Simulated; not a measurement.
# Lu2Au2, a composed functional: a self-consistent calculation at fixed positions

Program: an electronic-structure code (development build), plane waves with its own PAW datasets. The cell is a crystal's, with a point defect. It was generated, and needn't be a real material.

## Input

Lengths are in Å, energies in eV and positions fractional. Keys for the starting density, mixing and convergence are left out.

```yaml
crystal:
  lattice:
    - [7.453673, 0.048902, 0.014244]
    - [0.024451, 3.439704, 0.055465]
    - [0.007122, 0.055465, 3.490886]
  atoms:
    - { symbol: Lu, position: [0.006224, 0.964157, 0.048054] }
    - { symbol: Au, position: [0.472569, 0.030881, 0.036211] }
    - { symbol: Au, position: [0.239092, 0.497888, 0.485246] }
    - { symbol: Lu, position: [0.747343, 0.499486, 0.476124] }
kpoints:
  mp_grid: { grid: [3, 5, 5], shift: [0.5, 0.0, 0.5] }
magnetization:
  spin_polarized: false
scf:
  occupations: { method: fermi_dirac }
  lower_state_search: "off"
hamiltonian:
  pseudopotentials: { kind: paw }
  xc: { exchange: { b88: 0.36, pbe: 0.64 }, correlation: pbe }
basis:
  ecutwfc: 420
```

## Result

- Free energy: -55819.3644 eV per cell, -13954.8411 eV per atom (its zero depends on the PAW datasets)
- Energy extrapolated to zero smearing: -55819.3091 eV per cell
- Valence electrons: 88
- k-points at the start of the run: 38
- Spin: not polarised

Electrons near each atom are the smooth valence density's integral over a sphere (radii in Å: Lu 1.40, Au 1.40). The spheres may overlap, only waves up to 11 Å⁻¹ are summed, and the values aren't ionic charges.

| Atom | Electrons |
|---|---|
| Lu 1 | 23.03 |
| Au 2 | 17.76 |
| Au 3 | 17.84 |
| Lu 4 | 22.95 |

Long-wave Fourier components of the smooth valence density, as its integral over the cell times exp(-iG·r), in electrons:

| h k l | d, Å | Re | Im |
|---|---|---|---|
| 1 0 0 | 7.453 | 6.79 | 1.87 |
| 2 0 0 | 3.727 | -0.68 | 0.62 |
| 0 0 1 | 3.490 | -0.88 | -12.5 |
| 0 1 0 | 3.438 | -0.67 | 1.38 |
| 1 0 1 | 3.165 | 5.33 | -10.5 |
| 1 0 -1 | 3.156 | 3.69 | -5.40 |
| 1 1 0 | 3.138 | 4.43 | -1.87 |
| 1 -1 0 | 3.106 | 5.11 | -14.3 |
| 2 0 1 | 2.552 | 49.1 | 0.52 |
| 2 1 0 | 2.544 | 50.2 | 5.80 |
| 2 0 -1 | 2.543 | 48.6 | 7.44 |
| 2 -1 0 | 2.510 | 47.9 | 2.12 |
| 0 1 1 | 2.489 | 48.4 | -1.78 |
| 3 0 0 | 2.484 | 5.37 | -12.3 |

This state isn't known to be the ground state.
